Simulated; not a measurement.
# Rh3Sc, PBE: a self-consistent calculation at fixed positions

Program: an electronic-structure code (development build), plane waves with its own PAW datasets. The cell is a known structure type with other elements put in, at an estimated volume. It was generated, and needn't be a real material.

## Input

Lengths are in Å, energies in eV and positions fractional. Keys for the starting density, mixing and convergence are left out.

```yaml
crystal:
  lattice:
    - [3.96768, 0.0, 0.0]
    - [0.0, 3.96768, 0.0]
    - [0.0, 0.0, 3.96768]
  atoms:
    - { symbol: Rh, position: [0.0, 0.5, 0.5] }
    - { symbol: Rh, position: [0.5, 0.0, 0.5] }
    - { symbol: Rh, position: [0.5, 0.5, 0.0] }
    - { symbol: Sc, position: [0.0, 0.0, 0.0] }
kpoints:
  mp_grid: { grid: [5, 5, 5], shift: [0.5, 0.5, 0.5] }
magnetization:
  spin_polarized: false
scf:
  occupations: { method: fermi_dirac, width: 0.081 }
  lower_state_search: "off"
hamiltonian:
  pseudopotentials: { kind: paw }
  xc: pbe
basis:
  ecutwfc: 420
```

## Result

- Free energy: -21346.9001 eV per cell, -5336.7250 eV per atom (its zero depends on the PAW datasets)
- Energy extrapolated to zero smearing: -21346.8581 eV per cell
- Valence electrons: 62
- k-points at the start of the run: 10
- Spin: not polarised

Electrons near each atom are the smooth valence density's integral over a sphere (radii in Å: Rh 1.40, Sc 1.40). The spheres may overlap, only waves up to 11 Å⁻¹ are summed, and the values aren't ionic charges.

| Atom | Electrons |
|---|---|
| Rh 1 | 16.26 |
| Rh 2 | 16.26 |
| Rh 3 | 16.26 |
| Sc 4 | 9.79 |

Long-wave Fourier components of the smooth valence density, as its integral over the cell times exp(-iG·r), in electrons:

| h k l | d, Å | Re | Im |
|---|---|---|---|
| 0 0 1 | 3.968 | -5.14 | 0.00 |
| 0 1 0 | 3.968 | -5.14 | 0.00 |
| 1 0 0 | 3.968 | -5.14 | 0.00 |
| 0 1 1 | 2.806 | -4.13 | 0.00 |
| 0 1 -1 | 2.806 | -4.13 | 0.00 |
| 1 0 1 | 2.806 | -4.13 | 0.00 |
| 1 0 -1 | 2.806 | -4.13 | 0.00 |
| 1 1 0 | 2.806 | -4.13 | 0.00 |
| 1 -1 0 | 2.806 | -4.13 | 0.00 |
| 1 1 1 | 2.291 | 28.9 | 0.00 |
| 1 1 -1 | 2.291 | 28.9 | 0.00 |
| 1 -1 1 | 2.291 | 28.9 | 0.00 |
| 1 -1 -1 | 2.291 | 28.9 | 0.00 |
| 0 0 2 | 1.984 | 23.7 | 0.00 |

This state isn't known to be the ground state.
